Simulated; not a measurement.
# Sr2F12Pb2, PBE: a self-consistent calculation at fixed positions

Program: an electronic-structure code (development build), plane waves with its own PAW datasets. The cell is a slab in vacuum. It was generated, and needn't be a real material.

## Input

Lengths are in Å, energies in eV and positions fractional. Keys for the starting density, mixing and convergence are left out.

```yaml
crystal:
  lattice:
    - [5.130723, 0.0, 0.0]
    - [0.076317, 10.209932, 0.0]
    - [0.0, 0.0, 17.057801]
  atoms:
    - { symbol: Sr, position: [0.99103, 0.087374, 0.099105] }
    - { symbol: Sr, position: [0.000987, 0.710695, 0.22054] }
    - { symbol: F, position: [0.18243, 0.322872, 0.07925] }
    - { symbol: F, position: [0.199206, 0.852458, 0.104457] }
    - { symbol: F, position: [0.804297, 0.477817, 0.235325] }
    - { symbol: F, position: [0.809948, 0.959049, 0.21351] }
    - { symbol: F, position: [0.792511, 0.854639, 0.101421] }
    - { symbol: F, position: [0.808767, 0.330972, 0.073878] }
    - { symbol: F, position: [0.20269, 0.958426, 0.205783] }
    - { symbol: F, position: [0.18765, 0.466987, 0.235743] }
    - { symbol: F, position: [0.494851, 0.722988, 0.225178] }
    - { symbol: F, position: [0.004163, 0.217762, 0.223284] }
    - { symbol: F, position: [0.490801, 0.208715, 0.220095] }
    - { symbol: F, position: [0.512826, 0.580454, 0.093863] }
    - { symbol: Pb, position: [0.524319, 0.402746, 0.156797] }
    - { symbol: Pb, position: [0.504907, 0.768499, 0.026314] }
kpoints:
  mp_grid: { grid: [4, 2, 1], shift: [0.0, 0.5, 0.0] }
magnetization:
  spin_polarized: false
scf:
  occupations: { method: fermi_dirac }
  lower_state_search: "off"
hamiltonian:
  pseudopotentials: { kind: paw }
  xc: pbe
basis:
  ecutwfc: 420
```

## Result

- Free energy: -40599.2842 eV per cell, -2537.4553 eV per atom (its zero depends on the PAW datasets)
- Energy extrapolated to zero smearing: -40599.1216 eV per cell
- Valence electrons: 132
- k-points at the start of the run: 4
- Spin: not polarised

Electrons near each atom are the smooth valence density's integral over a sphere (radii in Å: Sr 1.40, F 0.96, Pb 1.40). The spheres may overlap, only waves up to 11 Å⁻¹ are summed, and the values aren't ionic charges.

| Atom | Electrons |
|---|---|
| Sr 1 | 7.97 |
| Sr 2 | 7.92 |
| F 3 | 6.62 |
| F 4 | 6.68 |
| F 5 | 6.64 |
| F 6 | 6.50 |
| F 7 | 6.69 |
| F 8 | 6.64 |
| F 9 | 6.50 |
| F 10 | 6.59 |
| F 11 | 6.63 |
| F 12 | 6.48 |
| F 13 | 6.51 |
| F 14 | 6.71 |
| Pb 15 | 11.87 |
| Pb 16 | 11.92 |

Long-wave Fourier components of the smooth valence density, as the integral over the cell of the density times exp(-iG·r), in electrons:

| h k l | d, Å | Re | Im |
|---|---|---|---|
| 0 0 1 | 17.058 | 67.8 | -95.6 |
| 0 1 0 | 10.210 | -6.03 | 5.84 |
| 0 1 1 | 8.761 | -1.37 | 12.2 |
| 0 1 -1 | 8.761 | 0.65 | 0.44 |
| 0 0 2 | 8.529 | -29.3 | -73.7 |
| 0 1 2 | 6.546 | 3.96 | 8.36 |
| 0 1 -2 | 6.546 | 6.06 | 7.02 |
| 0 0 3 | 5.686 | -34.0 | -0.39 |
| 1 0 0 | 5.131 | -2.50 | 2.18 |
| 0 2 0 | 5.105 | -11.7 | 23.7 |
| 0 1 3 | 4.968 | 0.53 | 4.79 |
| 0 1 -3 | 4.968 | -0.87 | 12.2 |
| 1 0 1 | 4.913 | -5.77 | -1.92 |
| 1 0 -1 | 4.913 | -7.64 | 5.57 |

This state isn't known to be the ground state.
